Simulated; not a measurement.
# TlCs2F6Bi, revPBE: a self-consistent calculation at fixed positions

Program: an electronic-structure code (development build), plane waves with its own PAW datasets. The cell is strained, with displaced atoms. It was generated, and needn't be a real material.

## Input

Lengths are in Å, energies in eV and positions fractional. Keys for the starting density, mixing and convergence are left out.

```yaml
crystal:
  lattice:
    - [0.126926, 4.811486, 4.595857]
    - [4.892595, 0.052358, 4.670425]
    - [4.951577, 4.945037, -0.006624]
  atoms:
    - { symbol: Tl, position: [0.553838, 0.467592, 0.531467] }
    - { symbol: Cs, position: [0.250679, 0.214285, 0.304176] }
    - { symbol: Cs, position: [0.784094, 0.708401, 0.769054] }
    - { symbol: F, position: [0.731573, 0.255728, 0.250726] }
    - { symbol: F, position: [0.264185, 0.729003, 0.229507] }
    - { symbol: F, position: [0.229177, 0.745828, 0.744165] }
    - { symbol: F, position: [0.813257, 0.217799, 0.774303] }
    - { symbol: F, position: [0.194341, 0.233601, 0.835709] }
    - { symbol: F, position: [0.74739, 0.799951, 0.234114] }
    - { symbol: Bi, position: [0.954801, 0.010389, 0.032073] }
kpoints:
  mp_grid: { grid: [4, 3, 3], shift: [0.5, 0.0, 0.0] }
magnetization:
  spin_polarized: false
scf:
  occupations: { method: fermi_dirac }
  lower_state_search: "off"
hamiltonian:
  pseudopotentials: { kind: paw }
  xc: revpbe
basis:
  ecutwfc: 420
```

## Result

- Free energy: -40082.3192 eV per cell, -4008.2319 eV per atom (its zero depends on the PAW datasets)
- Energy extrapolated to zero smearing: -40082.3192 eV per cell
- Valence electrons: 88
- k-points at the start of the run: 18
- Spin: not polarised

Electrons near each atom are the smooth valence density's integral over a sphere (radii in Å: Tl 1.40, Cs 1.40, F 0.96, Bi 1.40). The spheres may overlap, only waves up to 11 Å⁻¹ are summed, and the values aren't ionic charges.

| Atom | Electrons |
|---|---|
| Tl 1 | 11.23 |
| Cs 2 | 6.71 |
| Cs 3 | 6.71 |
| F 4 | 6.69 |
| F 5 | 6.66 |
| F 6 | 6.67 |
| F 7 | 6.78 |
| F 8 | 6.72 |
| F 9 | 6.80 |
| Bi 10 | 13.03 |

Long-wave Fourier components of the smooth valence density, as its integral over the cell times exp(-iG·r), in electrons:

| h k l | d, Å | Re | Im |
|---|---|---|---|
| 0 0 1 | 5.591 | 5.63 | -0.92 |
| 1 1 1 | 5.580 | 5.51 | 2.91 |
| 0 1 0 | 5.507 | 4.01 | -3.02 |
| 1 0 0 | 5.391 | 6.92 | 6.18 |
| 0 1 1 | 4.856 | 21.4 | -5.23 |
| 1 0 1 | 4.849 | 22.6 | 4.04 |
| 1 1 0 | 4.636 | 23.1 | -0.81 |
| 1 1 2 | 3.499 | 11.2 | -13.0 |
| 0 1 -1 | 3.380 | 12.8 | 4.21 |
| 1 2 1 | 3.378 | 12.7 | 1.87 |
| 1 -1 0 | 3.367 | 10.8 | 2.78 |
| 1 0 -1 | 3.328 | 12.6 | -4.24 |
| 2 1 1 | 3.322 | 11.2 | 2.19 |
| 1 0 2 | 2.953 | 3.03 | 3.26 |

This state isn't known to be the ground state.
